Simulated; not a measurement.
# Fe2Pt2Pd3O3, PBEsol: a self-consistent calculation at fixed positions

Program: an electronic-structure code (development build), plane waves with its own PAW datasets. The cell is a stack of two films. It was generated, and needn't be a real material.

## Input

Lengths are in Å, energies in eV and positions fractional. Keys for the starting density, mixing and convergence are left out.

```yaml
crystal:
  lattice:
    - [2.870775, -0.060563, 0.001911]
    - [0.080529, -3.905301, 0.062958]
    - [0.012409, -0.307512, 18.745047]
  atoms:
    - { symbol: Fe, position: [0.42239, 0.472485, 0.073835], spin: 4.0 }
    - { symbol: Fe, position: [0.458662, 0.136183, 0.211524], spin: 4.0 }
    - { symbol: Pt, position: [0.895264, 0.993389, 0.068349], spin: 0.0 }
    - { symbol: Pt, position: [0.876864, 0.626107, 0.212106], spin: 0.0 }
    - { symbol: Pd, position: [0.245112, 0.411663, 0.472036], spin: 1.0 }
    - { symbol: Pd, position: [0.258545, 0.376275, 0.709521], spin: 1.0 }
    - { symbol: Pd, position: [0.253628, 0.415392, 0.928339], spin: 1.0 }
    - { symbol: O, position: [0.778792, 0.894763, 0.358087], spin: 0.0 }
    - { symbol: O, position: [0.74363, 0.874832, 0.584336], spin: 0.0 }
    - { symbol: O, position: [0.739153, 0.913864, 0.823033], spin: 0.0 }
kpoints:
  mp_grid: { grid: [6, 5, 1], shift: [0.5, 0.5, 0.0] }
magnetization:
  spin_polarized: true
scf:
  occupations: { method: fermi_dirac }
hamiltonian:
  pseudopotentials: { kind: paw }
  xc: pbesol
basis:
  ecutwfc: 420
```

## Result

- Free energy: -56044.6122 eV per cell, -5604.4612 eV per atom (its zero depends on the PAW datasets)
- Energy extrapolated to zero smearing: -56044.3830 eV per cell
- Valence electrons: 140
- k-points at the start of the run: 15
- Spin: collinear
- Total spin moment of the cell: about 13.1 μB

Electrons near each atom are the smooth valence density's integral over a sphere (radii in Å: Fe 1.40, Pt 1.40, Pd 1.40, O 0.95). The spheres may overlap, only waves up to 11 Å⁻¹ are summed, and the values aren't ionic charges. The spin moments are the program's own, from other spheres that don't overlap.

| Atom | Electrons | Spin moment, μB |
|---|---|---|
| Fe 1 | 15.81 | 2.93 |
| Fe 2 | 15.77 | 3.03 |
| Pt 3 | 17.11 | 0.44 |
| Pt 4 | 17.13 | 0.48 |
| Pd 5 | 16.67 | 0.76 |
| Pd 6 | 16.69 | 0.71 |
| Pd 7 | 16.79 | 0.51 |
| O 8 | 5.11 | 1.38 |
| O 9 | 5.10 | 1.41 |
| O 10 | 5.12 | 1.31 |

Long-wave Fourier components of the smooth valence density, as its integral over the cell times exp(-iG·r), in electrons:

| h k l | d, Å | Re | Im |
|---|---|---|---|
| 0 0 1 | 18.738 | 26.0 | -21.5 |
| 0 0 2 | 9.369 | 1.46 | -23.8 |
| 0 0 3 | 6.246 | -12.6 | -8.68 |
| 0 0 4 | 4.684 | 16.8 | 20.3 |
| 0 1 0 | 3.901 | -21.8 | -16.6 |
| 0 1 1 | 3.844 | 8.28 | -11.0 |
| 0 1 -1 | 3.795 | -8.00 | 6.62 |
| 0 0 5 | 3.748 | -12.3 | -21.1 |
| 0 1 2 | 3.644 | -9.90 | -7.27 |
| 0 1 -2 | 3.561 | -9.07 | -0.09 |
| 0 1 3 | 3.358 | -4.72 | 0.62 |
| 0 1 -3 | 3.261 | 7.44 | -3.28 |
| 0 0 6 | 3.123 | -26.3 | -30.7 |
| 0 1 4 | 3.047 | 7.82 | -43.4 |

This state isn't known to be the ground state.
